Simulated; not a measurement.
# Cs2PbVCl6, r2SCAN: a self-consistent calculation at fixed positions

Program: an electronic-structure code (development build), plane waves with its own PAW datasets. The cell is a known structure type with other elements put in, then strained and with its atoms displaced. It was generated, and needn't be a real material.

## Input

Lengths are in Å, energies in eV and positions fractional. Keys for the starting density, mixing and convergence are left out.

```yaml
crystal:
  lattice:
    - [-0.000818, 5.377066, 5.379788]
    - [5.240075, 0.052704, 5.326266]
    - [5.14137, 5.22484, 0.151408]
  atoms:
    - { symbol: Cs, position: [0.22088, 0.23935, 0.260867] }
    - { symbol: Cs, position: [0.76987, 0.699805, 0.766196] }
    - { symbol: Pb, position: [0.516864, 0.501075, 0.453762] }
    - { symbol: V, position: [0.015474, 0.980934, 0.992801] }
    - { symbol: Cl, position: [0.250086, 0.788186, 0.713183] }
    - { symbol: Cl, position: [0.778717, 0.248941, 0.782843] }
    - { symbol: Cl, position: [0.786473, 0.201043, 0.180329] }
    - { symbol: Cl, position: [0.216932, 0.766427, 0.205011] }
    - { symbol: Cl, position: [0.804914, 0.723312, 0.307291] }
    - { symbol: Cl, position: [0.231133, 0.198776, 0.789034] }
kpoints:
  mp_grid: { grid: [3, 3, 3], shift: [0.0, 0.0, 0.5] }
magnetization:
  spin_polarized: false
scf:
  occupations: { method: fermi_dirac }
  lower_state_search: "off"
hamiltonian:
  pseudopotentials: { kind: paw }
  xc: r2scan
basis:
  ecutwfc: 500
```

## Result

- Free energy: -32725.5283 eV per cell, -3272.5528 eV per atom (its zero depends on the PAW datasets)
- Energy extrapolated to zero smearing: -32725.3471 eV per cell
- Valence electrons: 87
- k-points at the start of the run: 14
- Spin: not polarised

Electrons near each atom are the smooth valence density's integral over a sphere (radii in Å: Cs 1.40, Pb 1.40, V 1.40, Cl 1.28). The spheres may overlap, only waves up to 11 Å⁻¹ are summed, and the values aren't ionic charges.

| Atom | Electrons |
|---|---|
| Cs 1 | 6.68 |
| Cs 2 | 6.69 |
| Pb 3 | 11.78 |
| V 4 | 12.58 |
| Cl 5 | 6.26 |
| Cl 6 | 6.29 |
| Cl 7 | 6.39 |
| Cl 8 | 6.35 |
| Cl 9 | 6.27 |
| Cl 10 | 6.30 |

Long-wave Fourier components of the smooth valence density, as its integral over the cell times exp(-iG·r), in electrons:

| h k l | d, Å | Re | Im |
|---|---|---|---|
| 1 0 0 | 6.136 | 8.28 | -0.24 |
| 1 1 1 | 6.135 | 11.1 | -1.28 |
| 0 1 0 | 6.056 | 2.94 | 1.36 |
| 0 0 1 | 5.905 | 3.89 | -1.99 |
| 1 1 0 | 5.274 | 21.6 | -6.36 |
| 1 0 1 | 5.271 | 20.5 | -0.38 |
| 0 1 1 | 5.190 | 21.8 | -0.99 |
| 2 1 1 | 3.803 | 21.0 | 5.04 |
| 1 2 1 | 3.735 | 19.1 | 2.79 |
| 1 -1 0 | 3.735 | 17.5 | -6.68 |
| 1 0 -1 | 3.664 | 18.0 | -1.90 |
| 1 1 2 | 3.662 | 18.5 | -3.22 |
| 0 1 -1 | 3.657 | 17.9 | -6.16 |
| 2 2 1 | 3.221 | 3.31 | 0.99 |

This state isn't known to be the ground state.
